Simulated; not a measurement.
# TmSe2In, PBE: a self-consistent calculation at fixed positions

Program: an electronic-structure code (development build), plane waves with its own PAW datasets. The cell is a known structure type with other elements put in, then strained and with its atoms displaced. It was generated, and needn't be a real material.

## Input

Lengths are in Å, energies in eV and positions fractional. Keys for the starting density, mixing and convergence are left out.

```yaml
crystal:
  lattice:
    - [1.883354, 3.518168, -0.001972]
    - [-2.025164, 3.600042, 0.04847]
    - [-2.073417, 1.27814, 7.534045]
  atoms:
    - { symbol: Tm, position: [0.521875, 0.995066, 0.500919] }
    - { symbol: Se, position: [0.282646, 0.503594, 0.674876] }
    - { symbol: Se, position: [0.749877, 0.483848, 0.300762] }
    - { symbol: In, position: [0.016404, 0.946554, 0.007577] }
kpoints:
  mp_grid: { grid: [5, 5, 3], shift: [0.0, 0.0, 0.0] }
magnetization:
  spin_polarized: false
scf:
  occupations: { method: fermi_dirac }
  lower_state_search: "off"
hamiltonian:
  pseudopotentials: { kind: paw }
  xc: pbe
basis:
  ecutwfc: 420
```

## Result

- Free energy: -29451.4270 eV per cell, -7362.8568 eV per atom (its zero depends on the PAW datasets)
- Energy extrapolated to zero smearing: -29451.2433 eV per cell
- Valence electrons: 68
- k-points at the start of the run: 38
- Spin: not polarised

Electrons near each atom are the smooth valence density's integral over a sphere (radii in Å: Tm 1.40, Se 1.40, In 1.40). The spheres may overlap, only waves up to 11 Å⁻¹ are summed, and the values aren't ionic charges.

| Atom | Electrons |
|---|---|
| Tm 1 | 21.05 |
| Se 2 | 15.19 |
| Se 3 | 15.10 |
| In 4 | 11.25 |

Long-wave Fourier components of the smooth valence density, as its integral over the cell times exp(-iG·r), in electrons:

| h k l | d, Å | Re | Im |
|---|---|---|---|
| 0 0 1 | 7.499 | -21.1 | -1.30 |
| 0 0 2 | 3.749 | 9.23 | -3.71 |
| 1 1 0 | 3.506 | -4.76 | 3.53 |
| 0 1 1 | 3.457 | -1.11 | 2.85 |
| 1 1 1 | 3.403 | 1.96 | -0.69 |
| 1 0 0 | 3.321 | -10.7 | 1.67 |
| 0 1 0 | 3.301 | 1.16 | 2.28 |
| 1 0 -1 | 3.239 | 4.50 | 0.98 |
| 0 1 2 | 3.000 | 39.0 | 5.24 |
| 1 1 -1 | 2.989 | 41.2 | -2.10 |
| 1 0 1 | 2.868 | 42.6 | -3.77 |
| 1 1 2 | 2.807 | 4.21 | 3.87 |
| 0 1 -1 | 2.717 | 0.58 | 1.70 |
| 1 0 -2 | 2.716 | 7.54 | -2.21 |

This state isn't known to be the ground state.
